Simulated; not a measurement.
# N4Bi4Ca12, r2SCAN: a self-consistent calculation at fixed positions

Program: an electronic-structure code (development build), plane waves with its own PAW datasets. The cell is a crystal's, with a point defect. It was generated, and needn't be a real material.

## Input

Lengths are in Å, energies in eV and positions fractional. Keys for the starting density, mixing and convergence are left out.

```yaml
crystal:
  lattice:
    - [4.795775, -0.220556, -4.813619]
    - [-0.141198, 9.707549, 0.299915]
    - [4.834357, 0.079359, 4.852201]
  atoms:
    - { symbol: "N", position: [0.014781, 0.241456, 0.468848] }
    - { symbol: "N", position: [0.021064, 0.762055, 0.505497] }
    - { symbol: "N", position: [0.517947, 0.266709, 0.965937] }
    - { symbol: "N", position: [0.489381, 0.746532, 0.016374] }
    - { symbol: Bi, position: [0.98265, 0.003532, 0.99417] }
    - { symbol: Bi, position: [0.984141, 0.504522, 0.965708] }
    - { symbol: Ca, position: [0.473667, 0.998514, 0.501279] }
    - { symbol: Bi, position: [0.497016, 0.501962, 0.501945] }
    - { symbol: Ca, position: [0.279038, 0.244581, 0.734329] }
    - { symbol: Ca, position: [0.262905, 0.78051, 0.72847] }
    - { symbol: Ca, position: [0.708049, 0.254596, 0.263717] }
    - { symbol: Bi, position: [0.731911, 0.735901, 0.229208] }
    - { symbol: Ca, position: [0.952831, 0.009585, 0.471715] }
    - { symbol: Ca, position: [0.984312, 0.505588, 0.51057] }
    - { symbol: Ca, position: [0.504753, 0.025424, 0.021498] }
    - { symbol: Ca, position: [0.508474, 0.491538, 0.016638] }
    - { symbol: Ca, position: [0.224975, 0.274211, 0.209973] }
    - { symbol: Ca, position: [0.238836, 0.758459, 0.266808] }
    - { symbol: Ca, position: [0.780751, 0.255926, 0.75876] }
    - { symbol: Ca, position: [0.765956, 0.77186, 0.756672] }
kpoints:
  mp_grid: { grid: [3, 2, 3], shift: [0.5, 0.5, 0.0] }
magnetization:
  spin_polarized: false
scf:
  occupations: { method: fermi_dirac }
  lower_state_search: "off"
hamiltonian:
  pseudopotentials: { kind: paw }
  xc: r2scan
basis:
  ecutwfc: 500
```

## Result

- Free energy: -73056.1693 eV per cell, -3652.8085 eV per atom (its zero depends on the PAW datasets)
- Energy extrapolated to zero smearing: -73056.0612 eV per cell
- Valence electrons: 200
- k-points at the start of the run: 9
- Spin: not polarised

Electrons near each atom are the smooth valence density's integral over a sphere (radii in Å: N 1.02, Bi 1.40, Ca 1.40). The spheres may overlap, only waves up to 11 Å⁻¹ are summed, and the values aren't ionic charges.

| Atom | Electrons |
|---|---|
| N 1 | 4.77 |
| N 2 | 4.81 |
| N 3 | 4.88 |
| N 4 | 4.78 |
| Bi 5 | 13.02 |
| Bi 6 | 13.06 |
| Ca 7 | 8.55 |
| Bi 8 | 13.02 |
| Ca 9 | 8.60 |
| Ca 10 | 8.62 |
| Ca 11 | 8.58 |
| Bi 12 | 12.91 |
| Ca 13 | 8.63 |
| Ca 14 | 8.49 |
| Ca 15 | 8.59 |
| Ca 16 | 8.64 |
| Ca 17 | 8.59 |
| Ca 18 | 8.64 |
| Ca 19 | 8.62 |
| Ca 20 | 8.53 |

Long-wave Fourier components of the smooth valence density, as the integral over the cell of the density times exp(-iG·r), in electrons:

| h k l | d, Å | Re | Im |
|---|---|---|---|
| 0 1 0 | 9.690 | -4.26 | 2.59 |
| 0 0 1 | 6.848 | 5.24 | -3.76 |
| 1 0 0 | 6.784 | 2.60 | 8.38 |
| 1 -1 0 | 5.734 | 8.19 | -2.69 |
| 0 1 1 | 5.654 | 7.13 | -2.60 |
| 0 1 -1 | 5.533 | -1.89 | -2.65 |
| 1 1 0 | 5.397 | 2.22 | 0.31 |
| 0 2 0 | 4.845 | -9.19 | 3.08 |
| 1 0 -1 | 4.826 | -9.10 | 0.67 |
| 1 0 1 | 4.813 | -1.97 | 9.25 |
| 1 -1 -1 | 4.431 | -2.53 | 5.77 |
| 1 -1 1 | 4.363 | 4.15 | -7.93 |
| 1 1 1 | 4.261 | -8.51 | 0.93 |
| 1 1 -1 | 4.217 | -5.83 | 1.10 |

This state isn't known to be the ground state.
